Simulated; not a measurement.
# Ce2Ag2, r2SCAN +U: a self-consistent calculation at fixed positions

Program: an electronic-structure code (development build), plane waves with its own PAW datasets. The cell is a known structure type with other elements put in, at an estimated volume. It was generated, and needn't be a real material.

## Input

Lengths are in Å, energies in eV and positions fractional. Keys for the starting density, mixing and convergence are left out.

```yaml
crystal:
  lattice:
    - [7.46709582, 0.0, 0.0]
    - [0.0, 3.73354791, 0.0]
    - [0.0, 0.0, 3.73354791]
  atoms:
    - { symbol: Ce, position: [0.25, 0.5, 0.5] }
    - { symbol: Ce, position: [0.75, 0.5, 0.5] }
    - { symbol: Ag, position: [0.0, 0.0, 0.0] }
    - { symbol: Ag, position: [0.5, 0.0, 0.0] }
kpoints:
  mp_grid: { grid: [3, 5, 5], shift: [0.5, 0.0, 0.0] }
magnetization:
  spin_polarized: true
scf:
  occupations: { method: fermi_dirac, width: 0.0911 }
hamiltonian:
  pseudopotentials: { kind: paw }
  xc: r2scan
  hubbard:
    projectors: all-electron-ortho-atomic
    sites: [{ species: Ce, l: f, u_eff: 7.11 }]
basis:
  ecutwfc: 500
```

## Result

- Free energy: -28387.2995 eV per cell, -7096.8249 eV per atom (its zero depends on the PAW datasets)
- Energy extrapolated to zero smearing: -28387.2511 eV per cell
- Valence electrons: 62
- k-points at the start of the run: 38 (the crystal's symmetry wasn't imposed)
- Spin: collinear
- Total spin moment of the cell: about 2.8 μB

Electrons near each atom are the smooth valence density's integral over a sphere (radii in Å: Ce 1.40, Ag 1.40). The spheres may overlap, only waves up to 11 Å⁻¹ are summed, and the values aren't ionic charges. The spin moments are the program's own, from other spheres that don't overlap.

| Atom | Electrons | Spin moment, μB |
|---|---|---|
| Ce 1 | 9.29 | 1.17 |
| Ce 2 | 9.29 | 1.17 |
| Ag 3 | 18.15 | 0.03 |
| Ag 4 | 18.15 | 0.03 |

Long-wave Fourier components of the smooth valence density, as its integral over the cell times exp(-iG·r), in electrons:

| h k l | d, Å | Re | Im |
|---|---|---|---|
| 0 0 1 | 3.733 | 16.6 | 0.00 |
| 0 1 0 | 3.733 | 16.6 | 0.00 |
| 2 0 0 | 3.733 | 16.7 | 0.00 |
| 0 1 1 | 2.640 | 29.8 | 0.00 |
| 0 1 -1 | 2.640 | 29.9 | 0.00 |
| 2 0 1 | 2.640 | 29.8 | 0.00 |
| 2 0 -1 | 2.640 | 29.8 | 0.00 |
| 2 1 0 | 2.640 | 29.8 | 0.00 |
| 2 -1 0 | 2.640 | 29.8 | 0.00 |
| 2 1 1 | 2.156 | 13.9 | 0.00 |
| 2 1 -1 | 2.156 | 14.0 | 0.00 |
| 2 -1 1 | 2.156 | 14.0 | 0.00 |
| 2 -1 -1 | 2.156 | 14.0 | 0.00 |
| 0 0 2 | 1.867 | 17.2 | 0.00 |

This state isn't known to be the ground state. An open f shell has many self-consistent states, and a run often ends in a higher one.
